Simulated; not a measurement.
# Tl3Rb3F18, r2SCAN: a self-consistent calculation at fixed positions

Program: an electronic-structure code (development build), plane waves with its own PAW datasets. The cell is a slab in vacuum. It was generated, and needn't be a real material.

## Input

Lengths are in Å, energies in eV and positions fractional. Keys for the starting density, mixing and convergence are left out.

```yaml
crystal:
  lattice:
    - [5.32978, 0.0, 0.0]
    - [-0.436896, -5.273746, 0.0]
    - [0.0, 0.0, 31.80721606]
  atoms:
    - { symbol: Tl, position: [0.919091, 0.930414, 0.34982157] }
    - { symbol: Tl, position: [0.785883, 0.787378, 0.51173618] }
    - { symbol: Tl, position: [0.657805, 0.694693, 0.67900055] }
    - { symbol: Rb, position: [0.512334, 0.470945, 0.26723496] }
    - { symbol: Rb, position: [0.33266, 0.39174, 0.42820099] }
    - { symbol: Rb, position: [0.216644, 0.23341, 0.59626266] }
    - { symbol: F, position: [0.645295, 0.022668, 0.31682786] }
    - { symbol: F, position: [0.543441, 0.912699, 0.48054708] }
    - { symbol: F, position: [0.394309, 0.80478, 0.64468541] }
    - { symbol: F, position: [0.078248, 0.765484, 0.30237231] }
    - { symbol: F, position: [0.937728, 0.629798, 0.47014656] }
    - { symbol: F, position: [0.786788, 0.491673, 0.63247672] }
    - { symbol: F, position: [0.69416, 0.63669, 0.36554337] }
    - { symbol: F, position: [0.580969, 0.512666, 0.53241531] }
    - { symbol: F, position: [0.423434, 0.38577, 0.69583554] }
    - { symbol: F, position: [0.172421, 0.811892, 0.38352805] }
    - { symbol: F, position: [0.049441, 0.656566, 0.55150429] }
    - { symbol: F, position: [0.909161, 0.544468, 0.71498948] }
    - { symbol: F, position: [0.772563, 0.086344, 0.39678053] }
    - { symbol: F, position: [0.63905, 0.950763, 0.55672235] }
    - { symbol: F, position: [0.501022, 0.844545, 0.73276504] }
    - { symbol: F, position: [0.156173, 0.207801, 0.33470665] }
    - { symbol: F, position: [0.008101, 0.107863, 0.49989144] }
    - { symbol: F, position: [0.867044, 0.928685, 0.66175533] }
kpoints:
  mp_grid: { grid: [4, 4, 1], shift: [0.5, 0.0, 0.0] }
magnetization:
  spin_polarized: false
scf:
  occupations: { method: methfessel_paxton, width: 0.0928 }
  lower_state_search: "off"
hamiltonian:
  pseudopotentials: { kind: paw }
  xc: r2scan
efield:
  axis: 3
  dipole_correction: true
  amplitude: -0.184
basis:
  ecutwfc: 500
```

## Result

- Free energy: -58762.2573 eV per cell, -2448.4274 eV per atom (its zero depends on the PAW datasets)
- Energy extrapolated to zero smearing: -58762.2421 eV per cell
- Valence electrons: 192
- k-points at the start of the run: 8
- Spin: not polarised

Electrons near each atom are the smooth valence density's integral over a sphere (radii in Å: Tl 1.40, Rb 1.40, F 0.96). The spheres may overlap, only waves up to 11 Å⁻¹ are summed, and the values aren't ionic charges.

| Atom | Electrons |
|---|---|
| Tl 1 | 12.53 |
| Tl 2 | 12.82 |
| Tl 3 | 12.54 |
| Rb 4 | 7.42 |
| Rb 5 | 7.43 |
| Rb 6 | 7.43 |
| F 7 | 6.75 |
| F 8 | 6.78 |
| F 9 | 6.70 |
| F 10 | 6.73 |
| F 11 | 6.77 |
| F 12 | 6.68 |
| F 13 | 6.71 |
| F 14 | 6.74 |
| F 15 | 6.56 |
| F 16 | 6.74 |
| F 17 | 6.64 |
| F 18 | 6.60 |
| F 19 | 6.73 |
| F 20 | 6.70 |
| F 21 | 6.56 |
| F 22 | 6.73 |
| F 23 | 6.66 |
| F 24 | 6.84 |

Long-wave Fourier components of the smooth valence density, as its integral over the cell times exp(-iG·r), in electrons:

| h k l | d, Å | Re | Im |
|---|---|---|---|
| 0 0 1 | 31.807 | -125 | 2.31 |
| 0 0 2 | 15.904 | 2.34 | 1.33 |
| 0 0 3 | 10.602 | 44.9 | -4.97 |
| 0 0 4 | 7.952 | -2.65 | -1.76 |
| 0 0 5 | 6.361 | -42.3 | 16.2 |
| 1 0 0 | 5.312 | 0.76 | 32.3 |
| 0 0 6 | 5.301 | 38.0 | -22.9 |
| 0 1 0 | 5.274 | 5.95 | 41.7 |
| 1 0 1 | 5.239 | -15.5 | -38.5 |
| 1 0 -1 | 5.239 | 0.77 | -6.98 |
| 0 1 1 | 5.203 | -18.7 | -42.7 |
| 0 1 -1 | 5.203 | 2.34 | -9.95 |
| 1 0 2 | 5.038 | 18.4 | 21.1 |
| 1 0 -2 | 5.038 | 6.28 | -11.6 |

This state isn't known to be the ground state.
